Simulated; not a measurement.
# Zn2Cl4, a composed functional: a self-consistent calculation at fixed positions

Program: an electronic-structure code (development build), plane waves with its own PAW datasets. The cell is strained, with displaced atoms. It was generated, and needn't be a real material.

## Input

Lengths are in Å, energies in eV and positions fractional. Keys for the starting density, mixing and convergence are left out.

```yaml
crystal:
  lattice:
    - [3.797282, -0.018088, 0.002061]
    - [-0.018088, 3.797546, -0.019495]
    - [0.005943, -0.056218, 10.973473]
  atoms:
    - { symbol: Zn, position: [0.032098, 0.007281, 0.999367] }
    - { symbol: Zn, position: [0.526526, 0.508955, 0.494523] }
    - { symbol: Cl, position: [0.991654, 0.515775, 0.114501] }
    - { symbol: Cl, position: [0.009341, 0.482376, 0.635842] }
    - { symbol: Cl, position: [0.556121, 0.041163, 0.377994] }
    - { symbol: Cl, position: [0.481749, 0.965115, 0.885455] }
kpoints:
  mp_grid: { grid: [5, 5, 2], shift: [0.5, 0.5, 0.5] }
magnetization:
  spin_polarized: false
scf:
  occupations: { method: fermi_dirac }
  lower_state_search: "off"
hamiltonian:
  pseudopotentials: { kind: paw }
  xc: { exchange: slater, correlation: lyp }
basis:
  ecutwfc: 420
```

## Result

- Free energy: -10541.1164 eV per cell, -1756.8527 eV per atom (its zero depends on the PAW datasets)
- Energy extrapolated to zero smearing: -10541.1164 eV per cell
- Valence electrons: 52
- k-points at the start of the run: 25
- Spin: not polarised

Electrons near each atom are the smooth valence density's integral over a sphere (radii in Å: Zn 1.40, Cl 1.28). The spheres may overlap, only waves up to 11 Å⁻¹ are summed, and the values aren't ionic charges.

| Atom | Electrons |
|---|---|
| Zn 1 | 11.54 |
| Zn 2 | 11.26 |
| Cl 3 | 6.19 |
| Cl 4 | 6.10 |
| Cl 5 | 6.18 |
| Cl 6 | 6.22 |

Long-wave Fourier components of the smooth valence density, as its integral over the cell times exp(-iG·r), in electrons:

| h k l | d, Å | Re | Im |
|---|---|---|---|
| 0 0 1 | 10.973 | 0.86 | 0.08 |
| 0 0 2 | 5.487 | 21.8 | 0.79 |
| 0 1 0 | 3.797 | -0.20 | -0.16 |
| 1 0 0 | 3.797 | 0.24 | 0.65 |
| 0 0 3 | 3.658 | 1.80 | -1.66 |
| 0 1 -1 | 3.600 | 18.5 | 1.38 |
| 1 0 1 | 3.590 | 19.6 | -3.73 |
| 1 0 -1 | 3.587 | 16.1 | -5.17 |
| 0 1 1 | 3.577 | 17.0 | 1.09 |
| 0 1 -2 | 3.138 | 0.52 | -13.6 |
| 1 0 2 | 3.124 | -1.57 | -15.0 |
| 1 0 -2 | 3.121 | 0.27 | 14.6 |
| 0 1 2 | 3.107 | 0.75 | 13.9 |
| 0 0 4 | 2.743 | 4.26 | 2.27 |

This state isn't known to be the ground state.
